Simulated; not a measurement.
# Pr2Pd6, PBE: a self-consistent calculation at fixed positions

Program: an electronic-structure code (development build), plane waves with its own PAW datasets. The cell is a slab in vacuum. It was generated, and needn't be a real material.

## Input

Lengths are in Å, energies in eV and positions fractional. Keys for the starting density, mixing and convergence are left out.

```yaml
crystal:
  lattice:
    - [4.352087, 0.0, 0.0]
    - [-0.260845, 5.836571, 0.0]
    - [0.0, 0.0, 13.538428]
  atoms:
    - { symbol: Pr, position: [0.039631, 0.896724, 0.057707] }
    - { symbol: Pr, position: [0.954385, 0.365129, 0.288687] }
    - { symbol: Pd, position: [0.520468, 0.596559, 0.162779] }
    - { symbol: Pd, position: [0.452731, 0.121071, 0.36912] }
    - { symbol: Pd, position: [0.468608, 0.154477, 0.169288] }
    - { symbol: Pd, position: [0.484726, 0.632658, 0.37825] }
    - { symbol: Pd, position: [0.01482, 0.397358, 0.040966] }
    - { symbol: Pd, position: [0.012389, 0.859513, 0.269353] }
kpoints:
  mp_grid: { grid: [4, 3, 1], shift: [0.5, 0.5, 0.0] }
magnetization:
  spin_polarized: false
scf:
  occupations: { method: fermi_dirac }
  lower_state_search: "off"
hamiltonian:
  pseudopotentials: { kind: paw }
  xc: pbe
basis:
  ecutwfc: 420
```

## Result

- Free energy: -55706.3148 eV per cell, -6963.2894 eV per atom (its zero depends on the PAW datasets)
- Energy extrapolated to zero smearing: -55705.7995 eV per cell
- Valence electrons: 134
- k-points at the start of the run: 6
- Spin: not polarised

Electrons near each atom are the smooth valence density's integral over a sphere (radii in Å: Pr 1.40, Pd 1.40). The spheres may overlap, only waves up to 11 Å⁻¹ are summed, and the values aren't ionic charges.

| Atom | Electrons |
|---|---|
| Pr 1 | 10.44 |
| Pr 2 | 10.52 |
| Pd 3 | 17.22 |
| Pd 4 | 17.22 |
| Pd 5 | 17.29 |
| Pd 6 | 17.13 |
| Pd 7 | 17.10 |
| Pd 8 | 17.22 |

Long-wave Fourier components of the smooth valence density, as its integral over the cell times exp(-iG·r), in electrons:

| h k l | d, Å | Re | Im |
|---|---|---|---|
| 0 0 1 | 13.538 | 16.5 | -93.9 |
| 0 0 2 | 6.769 | -19.9 | -2.21 |
| 0 1 0 | 5.837 | -4.75 | -2.13 |
| 0 1 1 | 5.360 | -6.11 | -7.15 |
| 0 1 -1 | 5.360 | -8.42 | -5.09 |
| 0 0 3 | 4.513 | 17.4 | -18.4 |
| 0 1 2 | 4.420 | -13.6 | -0.36 |
| 0 1 -2 | 4.420 | -5.17 | -10.7 |
| 1 0 0 | 4.348 | -12.1 | -8.77 |
| 1 0 1 | 4.139 | 17.7 | 15.9 |
| 1 0 -1 | 4.139 | 27.4 | -16.2 |
| 1 0 2 | 3.658 | 13.1 | -10.4 |
| 1 0 -2 | 3.658 | 9.13 | 5.71 |
| 0 1 3 | 3.570 | -4.87 | 7.64 |

This state isn't known to be the ground state.
